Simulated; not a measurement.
# Pr4V4Ge4, r2SCAN: a self-consistent calculation at fixed positions

Program: an electronic-structure code (development build), plane waves with its own PAW datasets. The cell is a known structure type with other elements put in, at an estimated volume. It was generated, and needn't be a real material.

## Input

Lengths are in Å, energies in eV and positions fractional. Keys for the starting density, mixing and convergence are left out.

```yaml
crystal:
  lattice:
    - [7.129898, 0.0, 0.0]
    - [0.0, 4.463936, 0.0]
    - [0.0, 0.0, 7.61063]
  atoms:
    - { symbol: Pr, position: [0.0, 0.25, 0.7] }
    - { symbol: Pr, position: [0.5, 0.75, 0.2] }
    - { symbol: Pr, position: [0.5, 0.25, 0.8] }
    - { symbol: Pr, position: [0.0, 0.75, 0.3] }
    - { symbol: V, position: [0.199, 0.25, 0.09] }
    - { symbol: V, position: [0.301, 0.75, 0.59] }
    - { symbol: V, position: [0.699, 0.25, 0.41] }
    - { symbol: V, position: [0.801, 0.75, 0.91] }
    - { symbol: Ge, position: [0.301, 0.25, 0.41] }
    - { symbol: Ge, position: [0.199, 0.75, 0.91] }
    - { symbol: Ge, position: [0.801, 0.25, 0.09] }
    - { symbol: Ge, position: [0.699, 0.75, 0.59] }
kpoints:
  mp_grid: { grid: [3, 4, 3], shift: [0.0, 0.0, 0.5] }
magnetization:
  spin_polarized: false
scf:
  occupations: { method: gaussian, width: 0.0758 }
  lower_state_search: standard
hamiltonian:
  pseudopotentials: { kind: paw }
  xc: r2scan
basis:
  ecutwfc: 500
```

## Result

- Free energy: -56672.6864 eV per cell, -4722.7239 eV per atom (its zero depends on the PAW datasets)
- Energy extrapolated to zero smearing: -56672.6524 eV per cell
- Valence electrons: 160
- k-points at the start of the run: 12
- Spin: not polarised

Electrons near each atom are the smooth valence density's integral over a sphere (radii in Å: Pr 1.40, V 1.40, Ge 1.40). The spheres may overlap, only waves up to 11 Å⁻¹ are summed, and the values aren't ionic charges.

| Atom | Electrons |
|---|---|
| Pr 1 | 10.53 |
| Pr 2 | 10.53 |
| Pr 3 | 10.53 |
| Pr 4 | 10.53 |
| V 5 | 12.10 |
| V 6 | 12.10 |
| V 7 | 12.10 |
| V 8 | 12.10 |
| Ge 9 | 13.21 |
| Ge 10 | 13.21 |
| Ge 11 | 13.21 |
| Ge 12 | 13.21 |

Long-wave Fourier components of the smooth valence density, as its integral over the cell times exp(-iG·r), in electrons:

| h k l | d, Å | Re | Im |
|---|---|---|---|
| 1 0 1 | 5.203 | 12.9 | 0.00 |
| 1 0 -1 | 5.203 | 12.9 | 0.00 |
| 0 1 1 | 3.850 | -15.8 | 0.00 |
| 0 1 -1 | 3.850 | 15.8 | 0.00 |
| 0 0 2 | 3.805 | 11.0 | 0.00 |
| 2 0 0 | 3.565 | -36.6 | 0.00 |
| 1 1 1 | 3.388 | 4.34 | 0.00 |
| 1 1 -1 | 3.388 | 4.34 | 0.00 |
| 1 -1 1 | 3.388 | -4.34 | 0.00 |
| 1 -1 -1 | 3.388 | -4.34 | 0.00 |
| 1 0 2 | 3.357 | 4.63 | 0.00 |
| 1 0 -2 | 3.357 | -4.63 | 0.00 |
| 2 0 1 | 3.228 | 1.80 | 0.00 |
| 2 0 -1 | 3.228 | -1.80 | 0.00 |

This state isn't known to be the ground state.
